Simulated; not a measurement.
# GeSrLi2S4, PBE: a self-consistent calculation at fixed positions

Program: an electronic-structure code (development build), plane waves with its own PAW datasets. The cell is a known structure type with other elements put in, at an estimated volume. It was generated, and needn't be a real material.

## Input

Lengths are in Å, energies in eV and positions fractional. Keys for the starting density, mixing and convergence are left out.

```yaml
crystal:
  lattice:
    - [-3.262655, 3.262655, 3.879517]
    - [3.262655, -3.262655, 3.879517]
    - [3.262655, 3.262655, -3.879517]
  atoms:
    - { symbol: Ge, position: [0.0, 0.0, 0.0] }
    - { symbol: Sr, position: [0.5, 0.5, 0.0] }
    - { symbol: Li, position: [0.25, 0.75, 0.5] }
    - { symbol: Li, position: [0.75, 0.25, 0.5] }
    - { symbol: S, position: [0.03526, 0.03526, 0.4132] }
    - { symbol: S, position: [0.96474, 0.37794, 0.0] }
    - { symbol: S, position: [0.62206, 0.62206, 0.5868] }
    - { symbol: S, position: [0.37794, 0.96474, 0.0] }
kpoints:
  mp_grid: { grid: [4, 4, 4], shift: [0.5, 0.5, 0.5] }
magnetization:
  spin_polarized: false
scf:
  occupations: { method: fermi_dirac }
  lower_state_search: "off"
hamiltonian:
  pseudopotentials: { kind: paw }
  xc: pbe
basis:
  ecutwfc: 420
```

## Result

- Free energy: -11866.6477 eV per cell, -1483.3310 eV per atom (its zero depends on the PAW datasets)
- Energy extrapolated to zero smearing: -11866.6477 eV per cell
- Valence electrons: 54
- k-points at the start of the run: 11
- Spin: not polarised

Electrons near each atom are the smooth valence density's integral over a sphere (radii in Å: Ge 1.40, Sr 1.40, Li 1.40, S 1.32). The spheres may overlap, only waves up to 11 Å⁻¹ are summed, and the values aren't ionic charges.

| Atom | Electrons |
|---|---|
| Ge 1 | 13.03 |
| Sr 2 | 8.02 |
| Li 3 | 2.92 |
| Li 4 | 2.92 |
| S 5 | 5.35 |
| S 6 | 5.35 |
| S 7 | 5.35 |
| S 8 | 5.35 |

Long-wave Fourier components of the smooth valence density, as its integral over the cell times exp(-iG·r), in electrons:

| h k l | d, Å | Re | Im |
|---|---|---|---|
| 0 1 0 | 4.994 | 6.99 | 0.00 |
| 0 1 -1 | 4.994 | 6.99 | 0.00 |
| 1 0 0 | 4.994 | 6.99 | 0.00 |
| 1 0 -1 | 4.994 | 6.99 | 0.00 |
| 1 -1 0 | 4.614 | 15.0 | 0.00 |
| 0 0 1 | 4.614 | 15.0 | 0.00 |
| 1 1 -1 | 3.880 | 4.26 | 0.00 |
| 1 -1 1 | 3.263 | 8.48 | 0.00 |
| 1 -1 -1 | 3.263 | 8.48 | 0.00 |
| 0 2 -1 | 2.969 | 17.4 | 8.18 |
| 1 1 0 | 2.969 | 17.4 | -8.18 |
| 1 1 -2 | 2.969 | 17.4 | -8.18 |
| 2 0 -1 | 2.969 | 17.4 | 8.18 |
| 1 -2 0 | 2.731 | 3.97 | -4.03 |

This state isn't known to be the ground state.
